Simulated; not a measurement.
# Ga2Ta2O6, PBE: a self-consistent calculation at fixed positions

Program: an electronic-structure code (development build), plane waves with its own PAW datasets. The cell is disordered. It was generated, and needn't be a real material.

## Input

Lengths are in Å, energies in eV and positions fractional. Keys for the starting density, mixing and convergence are left out.

```yaml
crystal:
  lattice:
    - [4.69308, 0.240243, 0.605252]
    - [-0.365073, 4.875409, -0.600315]
    - [0.142305, -0.45024, 4.7102]
  atoms:
    - { symbol: Ga, position: [0.854122, 0.534684, 0.128116] }
    - { symbol: Ga, position: [0.098974, 0.292389, 0.404789] }
    - { symbol: Ta, position: [0.582409, 0.038338, 0.4455] }
    - { symbol: Ta, position: [0.434191, 0.629738, 0.834639] }
    - { symbol: O, position: [0.891252, 0.090894, 0.022898] }
    - { symbol: O, position: [0.10353, 0.000833, 0.657488] }
    - { symbol: O, position: [0.548457, 0.108304, 0.962591] }
    - { symbol: O, position: [0.439065, 0.546098, 0.325647] }
    - { symbol: O, position: [0.107472, 0.877671, 0.218476] }
    - { symbol: O, position: [0.220948, 0.219593, 0.943585] }
kpoints:
  mp_grid: { grid: [4, 4, 4], shift: [0.0, 0.5, 0.0] }
magnetization:
  spin_polarized: false
scf:
  occupations: { method: fermi_dirac }
  lower_state_search: "off"
hamiltonian:
  pseudopotentials: { kind: paw }
  xc: pbe
basis:
  ecutwfc: 420
```

## Result

- Free energy: -30816.0754 eV per cell, -3081.6075 eV per atom (its zero depends on the PAW datasets)
- Energy extrapolated to zero smearing: -30815.9943 eV per cell
- Valence electrons: 88
- k-points at the start of the run: 32
- Spin: not polarised

Electrons near each atom are the smooth valence density's integral over a sphere (radii in Å: Ga 1.40, Ta 1.40, O 0.95). The spheres may overlap, only waves up to 11 Å⁻¹ are summed, and the values aren't ionic charges.

| Atom | Electrons |
|---|---|
| Ga 1 | 12.46 |
| Ga 2 | 12.69 |
| Ta 3 | 11.02 |
| Ta 4 | 10.94 |
| O 5 | 5.65 |
| O 6 | 5.54 |
| O 7 | 5.60 |
| O 8 | 5.65 |
| O 9 | 5.64 |
| O 10 | 5.67 |

Long-wave Fourier components of the smooth valence density, as its integral over the cell times exp(-iG·r), in electrons:

| h k l | d, Å | Re | Im |
|---|---|---|---|
| 0 1 0 | 4.808 | 2.57 | -9.63 |
| 1 0 0 | 4.683 | 2.10 | -5.42 |
| 0 0 1 | 4.570 | 5.28 | -12.1 |
| 0 1 -1 | 3.736 | -3.05 | -2.13 |
| 1 0 1 | 3.542 | 6.84 | -3.62 |
| 1 -1 0 | 3.365 | 4.41 | 7.20 |
| 1 1 0 | 3.345 | -2.61 | -9.25 |
| 1 -1 1 | 3.117 | -4.58 | -4.73 |
| 1 0 -1 | 3.054 | -4.36 | 16.2 |
| 0 1 1 | 3.006 | -6.74 | 10.1 |
| 1 1 -1 | 2.757 | 4.27 | -7.74 |
| 1 1 1 | 2.644 | 1.51 | 6.28 |
| 1 -1 -1 | 2.429 | 2.41 | -12.1 |
| 0 2 0 | 2.404 | 9.87 | -12.6 |

This state isn't known to be the ground state.
